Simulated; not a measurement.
# Cd2Cu2F8, a composed functional +U: a self-consistent calculation at fixed positions

Program: an electronic-structure code (development build), plane waves with its own PAW datasets. The cell is strained, with displaced atoms. It was generated, and needn't be a real material.

## Input

Lengths are in Å, energies in eV and positions fractional. Keys for the starting density, mixing and convergence are left out.

```yaml
crystal:
  lattice:
    - [0.024381, 5.35682, 0.101506]
    - [5.375708, 0.024381, 0.176802]
    - [2.528818, 2.592296, -4.935255]
  atoms:
    - { symbol: Cd, position: [0.22752, 0.244069, 0.550593] }
    - { symbol: Cd, position: [0.754367, 0.720751, 0.5207] }
    - { symbol: Cu, position: [0.497296, 0.968015, 0.982841] }
    - { symbol: Cu, position: [0.019376, 0.528057, 0.976661] }
    - { symbol: F, position: [0.799353, 0.312284, 0.758323] }
    - { symbol: F, position: [0.303813, 0.43685, 0.75525] }
    - { symbol: F, position: [0.441996, 0.908382, 0.759126] }
    - { symbol: F, position: [0.943384, 0.82077, 0.745027] }
    - { symbol: F, position: [0.697413, 0.596619, 0.235079] }
    - { symbol: F, position: [0.193479, 0.682713, 0.21723] }
    - { symbol: F, position: [0.06413, 0.166263, 0.257681] }
    - { symbol: F, position: [0.536448, 0.0643, 0.255016] }
kpoints:
  mp_grid: { grid: [4, 4, 4], shift: [0.5, 0.0, 0.5] }
magnetization:
  spin_polarized: false
scf:
  occupations: { method: fermi_dirac }
  lower_state_search: "off"
hamiltonian:
  pseudopotentials: { kind: paw }
  xc: { exchange: pbe, correlation: none }
  hubbard:
    projectors: all-electron-ortho-atomic
    sites: [{ species: Cu, l: d, u_eff: 5.62 }]
basis:
  ecutwfc: 420
```

## Result

- Free energy: -35937.6122 eV per cell, -2994.8010 eV per atom (its zero depends on the PAW datasets)
- Energy extrapolated to zero smearing: -35937.4878 eV per cell
- Valence electrons: 134
- k-points at the start of the run: 32
- Spin: not polarised

Electrons near each atom are the smooth valence density's integral over a sphere (radii in Å: Cd 1.40, Cu 1.40, F 0.96). The spheres may overlap, only waves up to 11 Å⁻¹ are summed, and the values aren't ionic charges.

| Atom | Electrons |
|---|---|
| Cd 1 | 18.56 |
| Cd 2 | 18.58 |
| Cu 3 | 19.50 |
| Cu 4 | 19.10 |
| F 5 | 6.71 |
| F 6 | 6.77 |
| F 7 | 6.84 |
| F 8 | 6.74 |
| F 9 | 6.69 |
| F 10 | 6.69 |
| F 11 | 6.65 |
| F 12 | 6.65 |

Eigenvalues of the Hubbard occupation matrices (for one spin):

- Cu 3 3d: 0.70 0.99 1.00 1.00 1.00
- Cu 4 3d: 0.73 0.99 1.00 1.00 1.00

Long-wave Fourier components of the smooth valence density, as its integral over the cell times exp(-iG·r), in electrons:

| h k l | d, Å | Re | Im |
|---|---|---|---|
| 0 0 1 | 5.063 | 2.83 | 11.7 |
| 0 1 0 | 4.878 | -1.49 | 8.26 |
| 1 0 0 | 4.809 | 2.37 | -3.11 |
| 1 0 1 | 4.661 | -0.80 | -2.25 |
| 0 1 1 | 4.617 | 3.54 | 4.81 |
| 1 1 1 | 3.804 | -6.65 | -1.52 |
| 1 -1 0 | 3.777 | -6.95 | 0.85 |
| 1 1 0 | 3.155 | -55.9 | -4.17 |
| 1 -1 1 | 3.057 | -57.6 | 4.29 |
| 1 -1 -1 | 2.999 | -53.7 | 2.23 |
| 0 1 -1 | 2.947 | -1.47 | 8.28 |
| 1 1 2 | 2.939 | -50.1 | 0.63 |
| 1 0 -1 | 2.905 | -4.42 | -4.44 |
| 1 0 2 | 2.808 | -2.66 | -0.42 |

This state isn't known to be the ground state.
